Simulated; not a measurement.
# KNiO3, HSE06: a self-consistent calculation at fixed positions

Program: an electronic-structure code (development build), plane waves with its own PAW datasets. The cell is a known structure type with other elements put in, at an estimated volume. It was generated, and needn't be a real material.

## Input

Lengths are in Å, energies in eV and positions fractional. Keys for the starting density, mixing and convergence are left out.

```yaml
crystal:
  lattice:
    - [3.9505845, 0.0, 0.0]
    - [0.0, 3.9505845, 0.0]
    - [0.0, 0.0, 3.9505845]
  atoms:
    - { symbol: K, position: [0.5, 0.5, 0.5] }
    - { symbol: Ni, position: [0.0, 0.0, 0.0], spin: 2.0 }
    - { symbol: O, position: [0.5, 0.0, 0.0] }
    - { symbol: O, position: [0.0, 0.5, 0.0] }
    - { symbol: O, position: [0.0, 0.0, 0.5] }
kpoints:
  mp_grid: { grid: [5, 5, 5], shift: [0, 0, 0] }
magnetization:
  spin_polarized: true
scf:
  occupations: { method: fermi_dirac }
hamiltonian:
  pseudopotentials: { kind: paw }
  xc: hse06
basis:
  ecutwfc: 420
```

## Result

- Free energy: -9073.0329 eV per cell, -1814.6066 eV per atom (its zero depends on the PAW datasets)
- Energy extrapolated to zero smearing: -9073.0325 eV per cell
- Valence electrons: 45
- k-points at the start of the run: 10
- Spin: collinear
- Total spin moment of the cell: about 5.0 μB

Electrons near each atom are the smooth valence density's integral over a sphere (radii in Å: K 1.40, Ni 1.38, O 0.95). The spheres may overlap, only waves up to 11 Å⁻¹ are summed, and the values aren't ionic charges. The spin moments are the program's own, from other spheres that don't overlap.

| Atom | Electrons | Spin moment, μB |
|---|---|---|
| K 1 | 7.88 | 0.01 |
| Ni 2 | 18.06 | 1.97 |
| O 3 | 5.50 | 0.88 |
| O 4 | 5.50 | 0.88 |
| O 5 | 5.50 | 0.88 |

Long-wave Fourier components of the smooth valence density, as its integral over the cell times exp(-iG·r), in electrons:

| h k l | d, Å | Re | Im |
|---|---|---|---|
| 0 0 1 | 3.951 | 13.8 | 0.00 |
| 0 1 0 | 3.951 | 13.8 | 0.00 |
| 1 0 0 | 3.951 | 13.8 | 0.00 |
| 0 1 1 | 2.793 | 13.3 | 0.00 |
| 0 1 -1 | 2.793 | 13.6 | 0.00 |
| 1 0 1 | 2.793 | 13.3 | 0.00 |
| 1 0 -1 | 2.793 | 13.6 | 0.00 |
| 1 1 0 | 2.793 | 13.6 | 0.00 |
| 1 -1 0 | 2.793 | 13.3 | 0.00 |
| 1 1 1 | 2.281 | -2.54 | 0.00 |
| 1 1 -1 | 2.281 | -3.04 | 0.00 |
| 1 -1 1 | 2.281 | -2.54 | 0.00 |
| 1 -1 -1 | 2.281 | -2.54 | 0.00 |
| 0 0 2 | 1.975 | 21.9 | 0.00 |

This state isn't known to be the ground state.
